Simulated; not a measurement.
# Ca3Sn6, PBE: a self-consistent calculation at fixed positions

Program: an electronic-structure code (development build), plane waves with its own PAW datasets. The cell is a known structure type with other elements put in, then strained and with its atoms displaced. It was generated, and needn't be a real material.

## Input

Lengths are in Å, energies in eV and positions fractional. Keys for the starting density, mixing and convergence are left out.

```yaml
crystal:
  lattice:
    - [2.98642, 5.005391, -0.052766]
    - [-2.89262, 4.951236, -0.01299]
    - [-0.054314, -0.05184, 7.838076]
  atoms:
    - { symbol: Ca, position: [0.496471, 0.514676, 0.511849] }
    - { symbol: Ca, position: [0.511229, 0.98959, 0.83406] }
    - { symbol: Ca, position: [0.042347, 0.463671, 0.155108] }
    - { symbol: Sn, position: [0.16816, 0.183237, 0.500698] }
    - { symbol: Sn, position: [0.819185, 0.368743, 0.835883] }
    - { symbol: Sn, position: [0.658792, 0.156763, 0.175953] }
    - { symbol: Sn, position: [0.811543, 0.850228, 0.505555] }
    - { symbol: Sn, position: [0.153567, 0.682104, 0.841223] }
    - { symbol: Sn, position: [0.324373, 0.851269, 0.169149] }
kpoints:
  mp_grid: { grid: [4, 4, 3], shift: [0.0, 0.0, 0.5] }
magnetization:
  spin_polarized: false
scf:
  occupations: { method: cold, width: 0.1227 }
  lower_state_search: "off"
hamiltonian:
  pseudopotentials: { kind: paw }
  xc: pbe
basis:
  ecutwfc: 420
```

## Result

- Free energy: -41597.9959 eV per cell, -4621.9995 eV per atom (its zero depends on the PAW datasets)
- Energy extrapolated to zero smearing: -41597.9975 eV per cell
- Valence electrons: 114
- k-points at the start of the run: 26
- Spin: not polarised

Electrons near each atom are the smooth valence density's integral over a sphere (radii in Å: Ca 1.40, Sn 1.40). The spheres may overlap, only waves up to 11 Å⁻¹ are summed, and the values aren't ionic charges.

| Atom | Electrons |
|---|---|
| Ca 1 | 8.55 |
| Ca 2 | 8.58 |
| Ca 3 | 8.59 |
| Sn 4 | 12.25 |
| Sn 5 | 12.27 |
| Sn 6 | 12.24 |
| Sn 7 | 12.24 |
| Sn 8 | 12.26 |
| Sn 9 | 12.26 |

Long-wave Fourier components of the smooth valence density, as its integral over the cell times exp(-iG·r), in electrons:

| h k l | d, Å | Re | Im |
|---|---|---|---|
| 0 0 1 | 7.837 | 0.52 | 0.63 |
| 1 0 0 | 5.103 | 1.73 | -0.69 |
| 0 1 0 | 5.021 | 4.24 | -0.07 |
| 1 1 0 | 4.977 | -0.80 | -0.19 |
| 1 0 -1 | 4.313 | 2.60 | -7.26 |
| 1 0 1 | 4.241 | -4.47 | 4.00 |
| 0 1 1 | 4.237 | -7.84 | -7.39 |
| 1 1 -1 | 4.227 | 4.84 | -0.25 |
| 0 1 -1 | 4.218 | -0.04 | 9.69 |
| 1 1 1 | 4.177 | 7.04 | -0.03 |
| 0 0 2 | 3.918 | 0.77 | -0.81 |
| 1 0 -2 | 3.136 | 5.98 | -5.17 |
| 1 1 -2 | 3.099 | -6.69 | -0.72 |
| 0 1 2 | 3.097 | -1.81 | -5.17 |

This state isn't known to be the ground state.
